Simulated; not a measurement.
# H4Cl4O6V2, revPBE +U: a self-consistent calculation at fixed positions

Program: an electronic-structure code (development build), plane waves with its own PAW datasets. The cell is a known structure type with other elements put in, at an estimated volume. It was generated, and needn't be a real material.

## Input

Lengths are in Å, energies in eV and positions fractional. Keys for the starting density, mixing and convergence are left out.

```yaml
crystal:
  lattice:
    - [9.16352503, 0.0, 0.0]
    - [0.0, 3.86198407, 0.0]
    - [0.0, 0.0, 6.86321207]
  atoms:
    - { symbol: H, position: [0.117324, 0.215257, 0.041424] }
    - { symbol: H, position: [0.382676, 0.784743, 0.541424] }
    - { symbol: H, position: [0.882676, 0.215257, 0.041424] }
    - { symbol: H, position: [0.617324, 0.784743, 0.541424] }
    - { symbol: Cl, position: [0.2487, 0.2325, 0.1954] }
    - { symbol: Cl, position: [0.2513, 0.7675, 0.6954] }
    - { symbol: Cl, position: [0.7513, 0.2325, 0.1954] }
    - { symbol: Cl, position: [0.7487, 0.7675, 0.6954] }
    - { symbol: O, position: [0.0, 0.748, 0.213] }
    - { symbol: O, position: [0.5, 0.252, 0.713] }
    - { symbol: O, position: [0.0, 0.274, 0.49] }
    - { symbol: O, position: [0.5, 0.726, 0.99] }
    - { symbol: O, position: [0.0, 0.256, 0.919] }
    - { symbol: O, position: [0.5, 0.744, 0.419] }
    - { symbol: V, position: [0.0, 0.3215, 0.25] }
    - { symbol: V, position: [0.5, 0.6785, 0.75] }
  symmetry: { detect: false, time_reversal: true }
kpoints:
  mp_grid: { grid: [2, 5, 3], shift: [0.5, 0.0, 0.5] }
magnetization:
  spin_polarized: true
scf:
  occupations: { method: fermi_dirac }
  lower_state_search: "off"
hamiltonian:
  pseudopotentials: { kind: paw }
  xc: revpbe
  hubbard:
    projectors: all-electron-ortho-atomic
    sites:
      - { species: V, l: d, u_eff: 5.47 }
      - { species: O, l: p, u_eff: 5.28 }
basis:
  ecutwfc: 420
```

## Result

- Free energy: -13608.4345 eV per cell, -850.5272 eV per atom (its zero depends on the PAW datasets)
- Energy extrapolated to zero smearing: -13608.4345 eV per cell
- Valence electrons: 94
- k-points at the start of the run: 15
- Spin: collinear
- Total spin moment of the cell: about -2.0 μB

Electrons near each atom are the smooth valence density's integral over a sphere (radii in Å: H 0.66, Cl 1.28, O 0.95, V 1.40). The spheres may overlap, only waves up to 11 Å⁻¹ are summed, and the values aren't ionic charges. The spin moments are the program's own, from other spheres that don't overlap.

| Atom | Electrons | Spin moment, μB |
|---|---|---|
| H 1 | 0.64 | 0.00 |
| H 2 | 0.64 | 0.00 |
| H 3 | 0.64 | 0.00 |
| H 4 | 0.64 | 0.00 |
| Cl 5 | 6.27 | -0.01 |
| Cl 6 | 6.27 | -0.01 |
| Cl 7 | 6.27 | -0.01 |
| Cl 8 | 6.27 | -0.01 |
| O 9 | 5.70 | -0.55 |
| O 10 | 5.70 | -0.55 |
| O 11 | 5.58 | -0.68 |
| O 12 | 5.58 | -0.68 |
| O 13 | 5.40 | -0.59 |
| O 14 | 5.40 | -0.59 |
| V 15 | 14.02 | 1.05 |
| V 16 | 14.02 | 1.05 |

Long-wave Fourier components of the smooth valence density, as its integral over the cell times exp(-iG·r), in electrons:

| h k l | d, Å | Re | Im |
|---|---|---|---|
| 1 0 1 | 5.493 | 3.09 | -28.7 |
| 1 0 -1 | 5.493 | 3.09 | 28.7 |
| 2 0 0 | 4.582 | 31.6 | 0.00 |
| 0 1 0 | 3.862 | -7.78 | 0.00 |
| 1 1 0 | 3.559 | 0.00 | -27.8 |
| 1 -1 0 | 3.559 | 0.00 | 27.8 |
| 0 0 2 | 3.432 | -22.8 | -7.05 |
| 0 1 1 | 3.366 | -18.1 | -4.33 |
| 0 1 -1 | 3.366 | 18.1 | -4.33 |
| 1 1 1 | 3.159 | 1.34 | 7.31 |
| 1 1 -1 | 3.159 | 1.34 | -7.31 |
| 1 -1 1 | 3.159 | 1.34 | 7.31 |
| 1 -1 -1 | 3.159 | 1.34 | -7.31 |
| 2 1 0 | 2.953 | -10.3 | 0.00 |

This state isn't known to be the ground state.
